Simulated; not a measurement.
# AlH3, BLYP: a self-consistent calculation at fixed positions

Program: an electronic-structure code (development build), plane waves with its own PAW datasets. The system is an isolated atom, molecule or cluster in a periodic box.

## Input

Lengths are in Å, energies in eV and positions fractional. Keys for the starting density, mixing and convergence are left out.

```yaml
crystal:
  lattice:
    - [12.11536, 0.0, 0.0]
    - [0.0, 11.28387, 0.0]
    - [0.0, 0.0, 11.780979]
  atoms:
    - { symbol: Al, position: [0.473478726, 0.503014598, 0.506685085] }
    - { symbol: H, position: [0.400300934, 0.429798456, 0.588337248] }
    - { symbol: H, position: [0.599699066, 0.501895935, 0.513280206] }
    - { symbol: H, position: [0.412961137, 0.570201544, 0.411662752] }
kpoints:
  mp_grid: { grid: [1, 1, 1], shift: [0.0, 0.0, 0.0] }
magnetization:
  spin_polarized: false
scf:
  occupations: { method: gaussian, width: 0.0193 }
  lower_state_search: "off"
hamiltonian:
  pseudopotentials: { kind: paw }
  xc: blyp
basis:
  ecutwfc: 420
```

## Result

- Free energy: -587.7027 eV per cell, -146.9257 eV per atom (its zero depends on the PAW datasets)
- Energy extrapolated to zero smearing: -587.7027 eV per cell
- Valence electrons: 6
- k-points at the start of the run: 1
- Spin: not polarised

Electrons near each atom are the smooth valence density's integral over a sphere (radii in Å: Al 1.40, H 0.66). The spheres may overlap, only waves up to 11 Å⁻¹ are summed, and the values aren't ionic charges.

| Atom | Electrons |
|---|---|
| Al 1 | 2.42 |
| H 2 | 0.71 |
| H 3 | 0.71 |
| H 4 | 0.71 |

Long-wave Fourier components of the smooth valence density, as its integral over the cell times exp(-iG·r), in electrons:

| h k l | d, Å | Re | Im |
|---|---|---|---|
| 1 0 0 | 12.115 | -5.01 | -0.97 |
| 0 0 1 | 11.781 | -5.30 | 0.18 |
| 0 1 0 | 11.284 | -5.43 | 0.05 |
| 1 0 1 | 8.446 | 4.42 | 0.60 |
| 1 0 -1 | 8.446 | 4.44 | 0.86 |
| 1 1 0 | 8.257 | 4.50 | 0.73 |
| 1 -1 0 | 8.257 | 4.58 | 0.86 |
| 0 1 1 | 8.149 | 5.39 | -0.22 |
| 0 1 -1 | 8.149 | 4.23 | 0.12 |
| 1 1 1 | 6.762 | -4.46 | -0.69 |
| 1 1 -1 | 6.762 | -3.53 | -0.36 |
| 1 -1 1 | 6.762 | -3.57 | -0.24 |
| 1 -1 -1 | 6.762 | -4.55 | -1.06 |
| 2 0 0 | 6.058 | 2.63 | 1.48 |

This state isn't known to be the ground state.
